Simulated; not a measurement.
# SmO, r2SCAN +U with spin-orbit coupling: a self-consistent calculation at fixed positions

Program: an electronic-structure code (development build), plane waves with its own PAW datasets. The cell is a known structure type with other elements put in, at an estimated volume, with no exact symmetry. It was generated, and needn't be a real material.

## Input

Lengths are in Å, energies in eV and positions fractional. Keys for the starting density, mixing and convergence are left out.

```yaml
crystal:
  lattice:
    - [0.0, 2.60278376, 2.60278376]
    - [2.60278376, 0.0, 2.60278376]
    - [2.60278376, 2.60278376, 0.0]
  atoms:
    - { symbol: Sm, position: [0.014378643, 0.978909385, 0.005438652] }
    - { symbol: O, position: [0.504619969, 0.492352229, 0.496897239] }
kpoints:
  mp_grid: { grid: [6, 6, 6], shift: [0.0, 0.0, 0.0] }
magnetization:
  noncollinear: true
  spin_orbit: true
scf:
  occupations: { method: fermi_dirac, width: 0.018 }
hamiltonian:
  pseudopotentials: { kind: paw_fr }
  xc: r2scan
  hubbard:
    projectors: all-electron-ortho-atomic
    sites: [{ species: Sm, l: f, u_eff: 2.94 }]
basis:
  ecutwfc: 500
```

## Result

- Free energy: -8807.2905 eV per cell, -4403.6453 eV per atom (its zero depends on the PAW datasets)
- Energy extrapolated to zero smearing: -8807.2897 eV per cell
- Valence electrons: 22
- k-points at the start of the run: 112
- Spin: spinor wavefunctions, with every site's spin moment under 0.01 μB

Electrons near each atom are the smooth valence density's integral over a sphere (radii in Å: Sm 1.40, O 0.95). The spheres may overlap, only waves up to 11 Å⁻¹ are summed, and the values aren't ionic charges.

| Atom | Electrons |
|---|---|
| Sm 1 | 13.79 |
| O 2 | 5.63 |

Eigenvalues of the Hubbard occupation matrices (spin and orbital together):

- Sm 1 4f: 0.00 0.00 0.00 0.00 0.01 0.01 0.01 0.01 0.93 0.93 0.96 0.96 0.97 0.97

Long-wave Fourier components of the smooth valence density, as its integral over the cell times exp(-iG·r), in electrons:

| h k l | d, Å | Re | Im |
|---|---|---|---|
| 0 0 1 | 3.005 | 4.25 | -0.39 |
| 0 1 0 | 3.005 | 4.18 | 0.95 |
| 1 0 0 | 3.005 | 4.22 | -0.66 |
| 1 1 1 | 3.005 | 4.26 | -0.11 |
| 0 1 1 | 2.603 | 11.7 | 1.03 |
| 1 0 1 | 2.603 | 11.7 | -0.98 |
| 1 1 0 | 2.603 | 11.7 | 0.40 |
| 0 1 -1 | 1.840 | 7.01 | 0.81 |
| 1 0 -1 | 1.840 | 7.05 | -0.38 |
| 1 1 2 | 1.840 | 7.06 | 0.04 |
| 1 2 1 | 1.840 | 7.01 | 0.85 |
| 1 -1 0 | 1.840 | 6.92 | -1.18 |
| 2 1 1 | 1.840 | 7.03 | -0.34 |
| 0 1 2 | 1.569 | 1.17 | 0.04 |

A later search on this cell and these settings reached a lower state, so the state above isn't the ground state. An open f shell has many self-consistent states, and a run often ends in a higher one.
